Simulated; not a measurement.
# Rh2LuSi2, BLYP: a self-consistent calculation at fixed positions

Program: an electronic-structure code (development build), plane waves with its own PAW datasets. The cell is strained, with displaced atoms. It was generated, and needn't be a real material.

## Input

Lengths are in Å, energies in eV and positions fractional. Keys for the starting density, mixing and convergence are left out.

```yaml
crystal:
  lattice:
    - [0.027616, 3.987457, 0.038021]
    - [3.981568, 0.027616, -0.118987]
    - [2.151392, 1.960628, -4.845431]
  atoms:
    - { symbol: Rh, position: [0.657832, 0.218709, 0.536383], spin: 1, spin_axis: [0.34439, 0.935, -0.08474] }
    - { symbol: Rh, position: [0.260038, 0.776671, 0.495274], spin: 1, spin_axis: [-0.9395, -0.00909, -0.34243] }
    - { symbol: Lu, position: [0.008677, 0.994598, 0.993177] }
    - { symbol: Si, position: [0.37496, 0.342503, 0.297154] }
    - { symbol: Si, position: [0.691619, 0.67365, 0.713817] }
kpoints:
  mp_grid: { grid: [5, 5, 4], shift: [0.0, 0.0, 0.5] }
magnetization:
  noncollinear: true
  spin_orbit: false
scf:
  occupations: { method: fermi_dirac }
hamiltonian:
  pseudopotentials: { kind: paw }
  xc: blyp
basis:
  ecutwfc: 420
```

## Result

- Free energy: -28868.9826 eV per cell, -5773.7965 eV per atom (its zero depends on the PAW datasets)
- Energy extrapolated to zero smearing: -28868.9409 eV per cell
- Valence electrons: 67
- k-points at the start of the run: 50
- Spin: spinor wavefunctions, with every site's spin moment under 0.01 μB

Electrons near each atom are the smooth valence density's integral over a sphere (radii in Å: Rh 1.40, Lu 1.40, Si 1.40). The spheres may overlap, only waves up to 11 Å⁻¹ are summed, and the values aren't ionic charges.

| Atom | Electrons |
|---|---|
| Rh 1 | 17.30 |
| Rh 2 | 17.18 |
| Lu 3 | 22.91 |
| Si 4 | 5.11 |
| Si 5 | 4.80 |

Long-wave Fourier components of the smooth valence density, as its integral over the cell times exp(-iG·r), in electrons:

| h k l | d, Å | Re | Im |
|---|---|---|---|
| 0 0 1 | 4.798 | -7.98 | 3.73 |
| 0 1 1 | 3.754 | 15.3 | 1.84 |
| 1 0 0 | 3.708 | 9.51 | -2.67 |
| 1 0 1 | 3.656 | 21.4 | 1.11 |
| 0 1 0 | 3.597 | 21.7 | 0.79 |
| 1 1 1 | 2.836 | -0.47 | -3.58 |
| 1 -1 0 | 2.795 | -1.34 | -6.69 |
| 0 1 2 | 2.569 | 15.3 | 1.95 |
| 1 0 -1 | 2.519 | 23.8 | 1.07 |
| 1 -1 -1 | 2.477 | 30.9 | 3.90 |
| 1 1 2 | 2.473 | 32.2 | 2.36 |
| 1 0 2 | 2.471 | 14.9 | 0.13 |
| 0 1 -1 | 2.421 | 10.5 | -0.74 |
| 1 1 0 | 2.411 | 28.9 | 3.95 |

This state isn't known to be the ground state.
